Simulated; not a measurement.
# Sm2Rh6B4, PBE: a self-consistent calculation at fixed positions

Program: an electronic-structure code (development build), plane waves with its own PAW datasets. The cell is strained, with displaced atoms. It was generated, and needn't be a real material.

## Input

Lengths are in Å, energies in eV and positions fractional. Keys for the starting density, mixing and convergence are left out.

```yaml
crystal:
  lattice:
    - [5.512384, 0.000504, 0.004085]
    - [-2.755756, 4.774046, 0.000499]
    - [0.004675, 0.003359, 6.30091]
  atoms:
    - { symbol: Sm, position: [0.005097, 0.981365, 0.999472] }
    - { symbol: Sm, position: [0.99187, 0.980709, 0.515673] }
    - { symbol: Rh, position: [0.519791, 0.013578, 0.258022] }
    - { symbol: Rh, position: [0.492176, 0.995429, 0.747381] }
    - { symbol: Rh, position: [0.498556, 0.509385, 0.251119] }
    - { symbol: Rh, position: [0.501813, 0.497782, 0.760162] }
    - { symbol: Rh, position: [0.986219, 0.48685, 0.243596] }
    - { symbol: Rh, position: [0.993341, 0.497445, 0.74531] }
    - { symbol: B, position: [0.339359, 0.679298, 0.002391] }
    - { symbol: B, position: [0.34218, 0.692017, 0.497082] }
    - { symbol: B, position: [0.694959, 0.340752, 0.018489] }
    - { symbol: B, position: [0.652336, 0.330265, 0.477417] }
kpoints:
  mp_grid: { grid: [4, 4, 3], shift: [0.0, 0.0, 0.5] }
magnetization:
  spin_polarized: false
scf:
  occupations: { method: fermi_dirac }
  lower_state_search: "off"
hamiltonian:
  pseudopotentials: { kind: paw }
  xc: pbe
basis:
  ecutwfc: 420
```

## Result

- Free energy: -55528.5657 eV per cell, -4627.3805 eV per atom (its zero depends on the PAW datasets)
- Energy extrapolated to zero smearing: -55527.7452 eV per cell
- Valence electrons: 146
- k-points at the start of the run: 26
- Spin: not polarised

Electrons near each atom are the smooth valence density's integral over a sphere (radii in Å: Sm 1.40, Rh 1.40, B 1.15). The spheres may overlap, only waves up to 11 Å⁻¹ are summed, and the values aren't ionic charges.

| Atom | Electrons |
|---|---|
| Sm 1 | 13.76 |
| Sm 2 | 13.76 |
| Rh 3 | 16.69 |
| Rh 4 | 16.52 |
| Rh 5 | 16.55 |
| Rh 6 | 16.42 |
| Rh 7 | 16.66 |
| Rh 8 | 16.46 |
| B 9 | 2.86 |
| B 10 | 2.89 |
| B 11 | 3.03 |
| B 12 | 3.00 |

Long-wave Fourier components of the smooth valence density, as its integral over the cell times exp(-iG·r), in electrons:

| h k l | d, Å | Re | Im |
|---|---|---|---|
| 0 0 1 | 6.301 | 0.09 | 0.67 |
| 1 0 0 | 4.774 | -8.08 | 3.30 |
| 0 1 0 | 4.774 | -7.87 | 1.62 |
| 1 -1 0 | 4.774 | -8.67 | -2.31 |
| 1 0 1 | 3.809 | 3.62 | 0.62 |
| 0 1 1 | 3.807 | -3.77 | 1.31 |
| 1 -1 1 | 3.806 | 3.10 | 0.72 |
| 1 -1 -1 | 3.804 | -0.77 | -1.96 |
| 0 1 -1 | 3.803 | -0.02 | -1.40 |
| 1 0 -1 | 3.802 | -2.04 | -2.01 |
| 0 0 2 | 3.151 | -42.9 | -0.85 |
| 1 1 0 | 2.757 | 0.48 | 0.04 |
| 2 -1 0 | 2.756 | 0.05 | -4.61 |
| 1 -2 0 | 2.756 | -0.11 | -5.09 |

This state isn't known to be the ground state.
